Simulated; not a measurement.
# Sc4C2O6, PBE: a self-consistent calculation at fixed positions

Program: an electronic-structure code (development build), plane waves with its own PAW datasets. The cell is a known structure type with other elements put in, then strained and with its atoms displaced. It was generated, and needn't be a real material.

## Input

Lengths are in Å, energies in eV and positions fractional. Keys for the starting density, mixing and convergence are left out.

```yaml
crystal:
  lattice:
    - [4.33933, 2.594559, 0.034525]
    - [4.311179, -2.546682, 0.010915]
    - [1.124461, -0.02031, -5.742422]
  atoms:
    - { symbol: Sc, position: [0.987363, 0.99383, 0.021314] }
    - { symbol: Sc, position: [0.991627, 0.009398, 0.498143] }
    - { symbol: Sc, position: [0.67309, 0.685031, 0.231769] }
    - { symbol: Sc, position: [0.32931, 0.36398, 0.762568] }
    - { symbol: C, position: [0.623562, 0.674106, 0.731745] }
    - { symbol: C, position: [0.355643, 0.342761, 0.249004] }
    - { symbol: O, position: [0.391614, 0.806488, 0.695332] }
    - { symbol: O, position: [0.18611, 0.612096, 0.292061] }
    - { symbol: O, position: [0.610417, 0.212282, 0.300525] }
    - { symbol: O, position: [0.79281, 0.394255, 0.712373] }
    - { symbol: O, position: [0.799308, 0.790059, 0.827614] }
    - { symbol: O, position: [0.211446, 0.218072, 0.198136] }
kpoints:
  mp_grid: { grid: [4, 4, 3], shift: [0.0, 0.0, 0.0] }
magnetization:
  spin_polarized: false
scf:
  occupations: { method: fermi_dirac }
  lower_state_search: "off"
hamiltonian:
  pseudopotentials: { kind: paw }
  xc: pbe
basis:
  ecutwfc: 420
```

## Result

- Free energy: -12444.3090 eV per cell, -1037.0257 eV per atom (its zero depends on the PAW datasets)
- Energy extrapolated to zero smearing: -12444.1743 eV per cell
- Valence electrons: 88
- k-points at the start of the run: 26
- Spin: not polarised

Electrons near each atom are the smooth valence density's integral over a sphere (radii in Å: Sc 1.40, C 1.06, O 0.95). The spheres may overlap, only waves up to 11 Å⁻¹ are summed, and the values aren't ionic charges.

| Atom | Electrons |
|---|---|
| Sc 1 | 9.99 |
| Sc 2 | 10.06 |
| Sc 3 | 9.67 |
| Sc 4 | 9.64 |
| C 5 | 6.69 |
| C 6 | 6.77 |
| O 7 | 6.38 |
| O 8 | 6.09 |
| O 9 | 6.18 |
| O 10 | 6.05 |
| O 11 | 5.79 |
| O 12 | 6.05 |

Long-wave Fourier components of the smooth valence density, as its integral over the cell times exp(-iG·r), in electrons:

| h k l | d, Å | Re | Im |
|---|---|---|---|
| 0 0 1 | 5.748 | -0.50 | -1.70 |
| 1 0 0 | 4.423 | 3.19 | 1.16 |
| 0 1 0 | 4.374 | 2.21 | 1.32 |
| 1 1 0 | 4.249 | 4.99 | 2.74 |
| 1 1 1 | 3.771 | -0.79 | 3.17 |
| 0 1 1 | 3.670 | -2.39 | -1.00 |
| 1 0 1 | 3.668 | -0.29 | -0.83 |
| 1 0 -1 | 3.363 | 4.32 | 2.62 |
| 0 1 -1 | 3.318 | 4.51 | 3.33 |
| 1 1 -1 | 3.147 | -10.8 | 0.27 |
| 0 0 2 | 2.874 | -23.7 | -1.46 |
| 1 1 2 | 2.619 | 4.62 | -1.33 |
| 1 -1 0 | 2.570 | 20.2 | 1.92 |
| 0 1 2 | 2.526 | 19.5 | -1.18 |

This state isn't known to be the ground state.
